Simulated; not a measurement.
# Sr2Sn2I2, a composed functional: a self-consistent calculation at fixed positions

Program: an electronic-structure code (development build), plane waves with its own PAW datasets. The cell is a known structure type with other elements put in, then strained and with its atoms displaced. It was generated, and needn't be a real material.

## Input

Lengths are in Å, energies in eV and positions fractional. Keys for the starting density, mixing and convergence are left out.

```yaml
crystal:
  lattice:
    - [4.710128, -0.000421, 0.019668]
    - [-0.000421, 4.707483, 0.036848]
    - [0.038022, 0.071235, 9.121852]
  atoms:
    - { symbol: Sr, position: [0.957484, 0.486182, 0.196895] }
    - { symbol: Sr, position: [0.496991, 0.958367, 0.791461] }
    - { symbol: Sn, position: [0.989352, 0.974641, 0.00536] }
    - { symbol: Sn, position: [0.501219, 0.506573, 0.011591] }
    - { symbol: I, position: [0.068401, 0.547091, 0.681347] }
    - { symbol: I, position: [0.493736, 0.993408, 0.279877] }
kpoints:
  mp_grid: { grid: [4, 4, 2], shift: [0.5, 0.5, 0.5] }
magnetization:
  spin_polarized: false
scf:
  occupations: { method: fermi_dirac }
  lower_state_search: "off"
hamiltonian:
  pseudopotentials: { kind: paw }
  xc: { exchange: pbe, correlation: lda }
basis:
  ecutwfc: 420
```

## Result

- Free energy: -34484.9404 eV per cell, -5747.4901 eV per atom (its zero depends on the PAW datasets)
- Energy extrapolated to zero smearing: -34484.8409 eV per cell
- Valence electrons: 82
- k-points at the start of the run: 16
- Spin: not polarised

Electrons near each atom are the smooth valence density's integral over a sphere (radii in Å: Sr 1.40, Sn 1.40, I 1.40). The spheres may overlap, only waves up to 11 Å⁻¹ are summed, and the values aren't ionic charges.

| Atom | Electrons |
|---|---|
| Sr 1 | 8.28 |
| Sr 2 | 8.19 |
| Sn 3 | 12.45 |
| Sn 4 | 12.47 |
| I 5 | 15.19 |
| I 6 | 15.18 |

Long-wave Fourier components of the smooth valence density, as its integral over the cell times exp(-iG·r), in electrons:

| h k l | d, Å | Re | Im |
|---|---|---|---|
| 0 0 1 | 9.121 | 21.7 | -2.38 |
| 1 0 0 | 4.710 | -1.43 | -3.69 |
| 0 1 0 | 4.707 | 0.18 | 7.93 |
| 0 0 2 | 4.560 | -10.6 | -8.35 |
| 0 1 1 | 4.210 | -2.82 | -10.7 |
| 1 0 1 | 4.199 | 4.05 | 15.3 |
| 1 0 -1 | 4.171 | -8.19 | -7.96 |
| 0 1 -1 | 4.157 | 7.01 | 12.0 |
| 1 -1 0 | 3.330 | -14.3 | 1.30 |
| 1 1 0 | 3.329 | -11.5 | 4.74 |
| 0 1 2 | 3.301 | -2.18 | 17.0 |
| 1 0 2 | 3.290 | 1.91 | -13.6 |
| 1 0 -2 | 3.263 | 6.67 | 19.6 |
| 0 1 -2 | 3.250 | -5.12 | -19.8 |

This state isn't known to be the ground state.
